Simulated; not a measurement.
# Os3B2Lu, a composed functional: a self-consistent calculation at fixed positions

Program: an electronic-structure code (development build), plane waves with its own PAW datasets. The cell is a known structure type with other elements put in, at an estimated volume. It was generated, and needn't be a real material.

## Input

Lengths are in Å, energies in eV and positions fractional. Keys for the starting density, mixing and convergence are left out.

```yaml
crystal:
  lattice:
    - [5.479121, 0.0, 0.0]
    - [-2.73956, 4.745059, 0.0]
    - [0.0, 0.0, 3.042855]
  atoms:
    - { symbol: Os, position: [0.5, 0.0, 0.5] }
    - { symbol: Os, position: [0.5, 0.5, 0.5] }
    - { symbol: Os, position: [0.0, 0.5, 0.5] }
    - { symbol: B, position: [0.3333, 0.6667, 0.0] }
    - { symbol: B, position: [0.6666, 0.3333, 0.0] }
    - { symbol: Lu, position: [0.0, 0.0, 0.0] }
kpoints:
  mp_grid: { grid: [4, 4, 6], shift: [0.0, 0.0, 0.0] }
magnetization:
  spin_polarized: false
scf:
  occupations: { method: fermi_dirac }
  lower_state_search: "off"
hamiltonian:
  pseudopotentials: { kind: paw }
  xc: { exchange: r2scan, correlation: pbe }
basis:
  ecutwfc: 500
```

## Result

- Free energy: -49243.3622 eV per cell, -8207.2270 eV per atom (its zero depends on the PAW datasets)
- Energy extrapolated to zero smearing: -49243.2884 eV per cell
- Valence electrons: 79
- k-points at the start of the run: 28
- Spin: not polarised

Electrons near each atom are the smooth valence density's integral over a sphere (radii in Å: Os 1.40, B 1.15, Lu 1.40). The spheres may overlap, only waves up to 11 Å⁻¹ are summed, and the values aren't ionic charges.

| Atom | Electrons |
|---|---|
| Os 1 | 15.25 |
| Os 2 | 15.25 |
| Os 3 | 15.25 |
| B 4 | 3.36 |
| B 5 | 3.36 |
| Lu 6 | 22.92 |

Long-wave Fourier components of the smooth valence density, as its integral over the cell times exp(-iG·r), in electrons:

| h k l | d, Å | Re | Im |
|---|---|---|---|
| 0 1 0 | 4.745 | 6.24 | 0.00 |
| 1 0 0 | 4.745 | 6.24 | 0.00 |
| 1 -1 0 | 4.745 | 6.24 | 0.00 |
| 0 0 1 | 3.043 | -7.55 | 0.00 |
| 1 1 0 | 2.740 | 10.2 | 0.00 |
| 1 -2 0 | 2.740 | 10.2 | 0.00 |
| 2 -1 0 | 2.740 | 10.2 | 0.00 |
| 0 1 1 | 2.561 | 22.0 | 0.00 |
| 0 1 -1 | 2.561 | 22.0 | 0.00 |
| 1 0 1 | 2.561 | 22.0 | 0.00 |
| 1 0 -1 | 2.561 | 22.0 | 0.00 |
| 1 -1 1 | 2.561 | 22.0 | 0.00 |
| 1 -1 -1 | 2.561 | 22.0 | 0.00 |
| 0 2 0 | 2.373 | 34.0 | 0.00 |

This state isn't known to be the ground state.
